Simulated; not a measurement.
# NbCrF6, PBE +U: a self-consistent calculation at fixed positions

Program: an electronic-structure code (development build), plane waves with its own PAW datasets. The cell is strained, with displaced atoms. It was generated, and needn't be a real material.

## Input

Lengths are in Å, energies in eV and positions fractional. Keys for the starting density, mixing and convergence are left out.

```yaml
crystal:
  lattice:
    - [0.012053, 5.588031, -0.044805]
    - [5.536862, 0.012053, 0.032545]
    - [2.749629, 2.834222, -4.296526]
  atoms:
    - { symbol: Nb, position: [0.001927, 0.000671, 0.002145] }
    - { symbol: Cr, position: [0.502858, 0.500069, 0.01203] }
    - { symbol: F, position: [0.240262, 0.250628, 0.994257] }
    - { symbol: F, position: [0.248248, 0.755453, 0.000164] }
    - { symbol: F, position: [0.758039, 0.755862, 0.001788] }
    - { symbol: F, position: [0.758035, 0.246801, 0.003881] }
    - { symbol: F, position: [0.21276, 0.217802, 0.566358] }
    - { symbol: F, position: [0.779834, 0.779326, 0.427051] }
kpoints:
  mp_grid: { grid: [4, 4, 4], shift: [0.0, 0.5, 0.0] }
magnetization:
  spin_polarized: true
scf:
  occupations: { method: fermi_dirac, width: 0.0819 }
hamiltonian:
  pseudopotentials: { kind: paw }
  xc: pbe
  hubbard:
    projectors: all-electron-ortho-atomic
    sites: [{ species: Cr, l: d, u_eff: 2.1 }]
basis:
  ecutwfc: 420
```

## Result

- Free energy: -12783.8818 eV per cell, -1597.9852 eV per atom (its zero depends on the PAW datasets)
- Energy extrapolated to zero smearing: -12783.8459 eV per cell
- Valence electrons: 69
- k-points at the start of the run: 32
- Spin: collinear
- Total spin moment of the cell: about 3.3 μB

Electrons near each atom are the smooth valence density's integral over a sphere (radii in Å: Nb 1.40, Cr 1.40, F 0.96). The spheres may overlap, only waves up to 11 Å⁻¹ are summed, and the values aren't ionic charges. The spin moments are the program's own, from other spheres that don't overlap.

| Atom | Electrons | Spin moment, μB |
|---|---|---|
| Nb 1 | 12.65 | -0.31 |
| Cr 2 | 13.25 | 3.15 |
| F 3 | 6.79 | -0.03 |
| F 4 | 6.79 | -0.02 |
| F 5 | 6.80 | -0.02 |
| F 6 | 6.80 | -0.02 |
| F 7 | 6.77 | 0.02 |
| F 8 | 6.78 | 0.02 |

Eigenvalues of the Hubbard occupation matrices (spin up; spin down):

- Cr 2 3d: 0.28 0.96 0.98 0.98 0.98; 0.03 0.03 0.05 0.07 0.11

Long-wave Fourier components of the smooth valence density, as its integral over the cell times exp(-iG·r), in electrons:

| h k l | d, Å | Re | Im |
|---|---|---|---|
| 1 0 1 | 4.717 | 2.40 | 0.97 |
| 0 1 0 | 4.677 | 0.91 | -0.02 |
| 1 0 0 | 4.648 | 1.67 | 0.15 |
| 0 1 1 | 4.627 | 1.71 | 0.80 |
| 0 0 1 | 4.290 | 33.6 | -1.18 |
| 1 1 1 | 3.942 | 31.3 | -1.06 |
| 1 -1 0 | 3.924 | 31.2 | 0.39 |
| 1 -1 1 | 2.924 | 5.80 | -0.66 |
| 1 1 2 | 2.907 | 5.97 | -3.22 |
| 1 1 0 | 2.898 | 5.74 | -0.73 |
| 1 -1 -1 | 2.868 | 5.84 | 0.77 |
| 2 0 1 | 2.794 | 4.65 | -0.23 |
| 0 2 1 | 2.768 | 4.52 | 0.15 |
| 1 0 2 | 2.562 | -7.23 | 0.79 |

This state isn't known to be the ground state.
